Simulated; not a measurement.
# Pt2H8K4Zn, PBE: a self-consistent calculation at fixed positions

Program: an electronic-structure code (development build), plane waves with its own PAW datasets. The cell is a crystal's, with a point defect. It was generated, and needn't be a real material.

## Input

Lengths are in Å, energies in eV and positions fractional. Keys for the starting density, mixing and convergence are left out.

```yaml
crystal:
  lattice:
    - [5.777948, 0.017391, -0.021866]
    - [0.017391, 5.749551, -0.015045]
    - [-0.031671, -0.021791, 8.327428]
  atoms:
    - { symbol: Pt, position: [0.002124, 0.000868, 0.985155] }
    - { symbol: Pt, position: [0.524115, 0.504728, 0.506105] }
    - { symbol: H, position: [0.187336, 0.201785, 0.002399] }
    - { symbol: H, position: [0.29042, 0.716538, 0.493374] }
    - { symbol: H, position: [0.80036, 0.797419, 0.998749] }
    - { symbol: H, position: [0.705855, 0.299539, 0.524371] }
    - { symbol: H, position: [0.966544, 0.997312, 0.188033] }
    - { symbol: H, position: [0.500589, 0.509565, 0.686507] }
    - { symbol: H, position: [0.484172, 0.470517, 0.299312] }
    - { symbol: H, position: [0.997194, 0.008556, 0.805883] }
    - { symbol: K, position: [0.985632, 0.503752, 0.244081] }
    - { symbol: K, position: [0.997212, 0.467891, 0.742015] }
    - { symbol: K, position: [0.496152, 0.008504, 0.250303] }
    - { symbol: K, position: [0.498167, 0.971386, 0.74384] }
    - { symbol: Zn, position: [0.992803, 0.024643, 0.475163] }
kpoints:
  mp_grid: { grid: [3, 3, 2], shift: [0.0, 0.5, 0.0] }
magnetization:
  spin_polarized: false
scf:
  occupations: { method: fermi_dirac }
  lower_state_search: "off"
hamiltonian:
  pseudopotentials: { kind: paw }
  xc: pbe
basis:
  ecutwfc: 420
```

## Result

- Free energy: -34646.9263 eV per cell, -2309.7951 eV per atom (its zero depends on the PAW datasets)
- Energy extrapolated to zero smearing: -34646.9243 eV per cell
- Valence electrons: 92
- k-points at the start of the run: 10
- Spin: not polarised

Electrons near each atom are the smooth valence density's integral over a sphere (radii in Å: Pt 1.40, H 0.66, K 1.40, Zn 1.40). The spheres may overlap, only waves up to 11 Å⁻¹ are summed, and the values aren't ionic charges.

| Atom | Electrons |
|---|---|
| Pt 1 | 17.47 |
| Pt 2 | 17.35 |
| H 3 | 0.74 |
| H 4 | 0.64 |
| H 5 | 0.70 |
| H 6 | 0.75 |
| H 7 | 0.69 |
| H 8 | 0.80 |
| H 9 | 0.67 |
| H 10 | 0.82 |
| K 11 | 7.82 |
| K 12 | 7.83 |
| K 13 | 7.82 |
| K 14 | 7.83 |
| Zn 15 | 10.93 |

Long-wave Fourier components of the smooth valence density, as its integral over the cell times exp(-iG·r), in electrons:

| h k l | d, Å | Re | Im |
|---|---|---|---|
| 0 0 1 | 8.327 | -11.7 | 0.54 |
| 1 0 0 | 5.778 | 11.0 | 3.31 |
| 0 1 0 | 5.749 | 10.7 | -1.76 |
| 1 0 -1 | 4.764 | 21.3 | -2.00 |
| 0 1 -1 | 4.743 | 21.7 | 1.75 |
| 1 0 1 | 4.730 | 21.8 | -3.36 |
| 0 1 1 | 4.720 | 21.0 | 0.33 |
| 0 0 2 | 4.164 | 11.9 | 2.57 |
| 1 1 0 | 4.088 | 15.4 | -6.43 |
| 1 -1 0 | 4.063 | 15.4 | 1.30 |
| 1 1 -1 | 3.683 | -14.2 | 2.65 |
| 1 1 1 | 3.656 | -8.98 | 3.73 |
| 1 -1 -1 | 3.654 | -2.79 | -0.57 |
| 1 -1 1 | 3.649 | -8.32 | 0.05 |

This state isn't known to be the ground state.
